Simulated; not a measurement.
# Th2Ga2, r2SCAN: a self-consistent calculation at fixed positions

Program: an electronic-structure code (development build), plane waves with its own PAW datasets. The cell is a known structure type with other elements put in, then strained and with its atoms displaced. It was generated, and needn't be a real material.

## Input

Lengths are in Å, energies in eV and positions fractional. Keys for the starting density, mixing and convergence are left out.

```yaml
crystal:
  lattice:
    - [4.436252, 0.01976, 0.000794]
    - [2.193185, -5.548372, -0.017717]
    - [-0.000752, -0.013587, -4.151637]
  atoms:
    - { symbol: Th, position: [0.119786, 0.759217, 0.805323] }
    - { symbol: Th, position: [0.903267, 0.278833, 0.071924] }
    - { symbol: Ga, position: [0.458086, 0.135526, 0.832349] }
    - { symbol: Ga, position: [0.572652, 0.858478, 0.254939] }
kpoints:
  mp_grid: { grid: [4, 3, 4], shift: [0.0, 0.0, 0.0] }
magnetization:
  spin_polarized: false
scf:
  occupations: { method: fermi_dirac, width: 0.0131 }
  lower_state_search: "off"
hamiltonian:
  pseudopotentials: { kind: paw }
  xc: r2scan
basis:
  ecutwfc: 500
```

## Result

- Free energy: -34068.7159 eV per cell, -8517.1790 eV per atom (its zero depends on the PAW datasets)
- Energy extrapolated to zero smearing: -34068.7150 eV per cell
- Valence electrons: 50
- k-points at the start of the run: 26
- Spin: not polarised

Electrons near each atom are the smooth valence density's integral over a sphere (radii in Å: Th 1.40, Ga 1.40). The spheres may overlap, only waves up to 11 Å⁻¹ are summed, and the values aren't ionic charges.

| Atom | Electrons |
|---|---|
| Th 1 | 8.60 |
| Th 2 | 8.74 |
| Ga 3 | 12.71 |
| Ga 4 | 12.30 |

Long-wave Fourier components of the smooth valence density, as its integral over the cell times exp(-iG·r), in electrons:

| h k l | d, Å | Re | Im |
|---|---|---|---|
| 0 1 0 | 5.558 | 14.0 | 0.38 |
| 0 0 1 | 4.152 | 12.9 | 1.85 |
| 1 0 0 | 4.133 | -9.88 | 1.20 |
| 1 1 0 | 4.107 | -11.2 | 0.04 |
| 0 1 1 | 3.337 | 10.0 | -6.27 |
| 0 1 -1 | 3.316 | -5.32 | -6.43 |
| 1 0 -1 | 2.933 | -9.71 | -2.00 |
| 1 0 1 | 2.925 | 8.64 | 1.36 |
| 1 1 1 | 2.923 | -13.1 | 3.93 |
| 1 1 -1 | 2.917 | 10.5 | -2.88 |
| 1 -1 0 | 2.856 | -10.2 | 0.43 |
| 1 2 0 | 2.831 | -8.44 | 1.91 |
| 0 2 0 | 2.779 | -9.13 | 1.37 |
| 1 -1 -1 | 2.359 | -19.0 | -1.17 |

This state isn't known to be the ground state.
